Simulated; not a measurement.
# Na2Cl8Mn3, PBE: a self-consistent calculation at fixed positions

Program: an electronic-structure code (development build), plane waves with its own PAW datasets. The cell is strained, with displaced atoms. It was generated, and needn't be a real material.

## Input

Lengths are in Å, energies in eV and positions fractional. Keys for the starting density, mixing and convergence are left out.

```yaml
crystal:
  lattice:
    - [7.300216, -0.000277, -0.00602]
    - [-3.650348, 6.321409, -0.003386]
    - [-3.655461, 2.10076, 6.38758]
  atoms:
    - { symbol: Na, position: [0.152941, 0.858669, 0.464463] }
    - { symbol: Na, position: [0.853304, 0.158107, 0.542627] }
    - { symbol: Cl, position: [0.914852, 0.095677, 0.219114] }
    - { symbol: Cl, position: [0.908695, 0.583112, 0.231969] }
    - { symbol: Cl, position: [0.412535, 0.097582, 0.217721] }
    - { symbol: Cl, position: [0.097955, 0.906269, 0.789353] }
    - { symbol: Cl, position: [0.603719, 0.909022, 0.793484] }
    - { symbol: Cl, position: [0.096002, 0.413576, 0.765842] }
    - { symbol: Mn, position: [0.511058, 0.007604, 0.994397] }
    - { symbol: Mn, position: [0.002852, 0.505526, 0.986501] }
    - { symbol: Mn, position: [0.505096, 0.505547, 0.997625] }
    - { symbol: Cl, position: [0.401128, 0.587817, 0.224294] }
    - { symbol: Cl, position: [0.597353, 0.406763, 0.788088] }
kpoints:
  mp_grid: { grid: [3, 3, 3], shift: [0.0, 0.5, 0.0] }
magnetization:
  spin_polarized: false
scf:
  occupations: { method: fermi_dirac }
  lower_state_search: "off"
hamiltonian:
  pseudopotentials: { kind: paw }
  xc: pbe
basis:
  ecutwfc: 420
```

## Result

- Free energy: -23314.2838 eV per cell, -1793.4064 eV per atom (its zero depends on the PAW datasets)
- Energy extrapolated to zero smearing: -23313.9426 eV per cell
- Valence electrons: 119
- k-points at the start of the run: 14
- Spin: not polarised

Electrons near each atom are the smooth valence density's integral over a sphere (radii in Å: Na 1.40, Cl 1.28, Mn 1.40). The spheres may overlap, only waves up to 11 Å⁻¹ are summed, and the values aren't ionic charges.

| Atom | Electrons |
|---|---|
| Na 1 | 8.31 |
| Na 2 | 8.32 |
| Cl 3 | 6.22 |
| Cl 4 | 6.20 |
| Cl 5 | 6.21 |
| Cl 6 | 6.22 |
| Cl 7 | 6.23 |
| Cl 8 | 6.22 |
| Mn 9 | 14.09 |
| Mn 10 | 14.06 |
| Mn 11 | 14.06 |
| Cl 12 | 6.17 |
| Cl 13 | 6.19 |

Long-wave Fourier components of the smooth valence density, as its integral over the cell times exp(-iG·r), in electrons:

| h k l | d, Å | Re | Im |
|---|---|---|---|
| 0 0 1 | 6.387 | 34.1 | 1.85 |
| 0 1 0 | 6.007 | -4.38 | -0.75 |
| 1 -1 -1 | 6.005 | -4.50 | 1.52 |
| 1 0 0 | 5.999 | -3.40 | 0.83 |
| 1 0 -1 | 5.282 | -19.5 | 0.91 |
| 1 -1 0 | 5.276 | -18.2 | -0.02 |
| 0 1 1 | 5.271 | -18.1 | 0.23 |
| 0 1 -1 | 3.821 | -20.9 | 1.21 |
| 1 -1 -2 | 3.819 | -22.4 | 1.26 |
| 1 0 1 | 3.813 | -23.7 | 2.18 |
| 2 -1 -1 | 3.650 | 2.75 | 1.25 |
| 1 -2 -1 | 3.650 | 2.70 | 1.71 |
| 1 1 0 | 3.650 | 2.88 | 0.60 |
| 1 0 -2 | 3.280 | -8.67 | 1.13 |

This state isn't known to be the ground state.
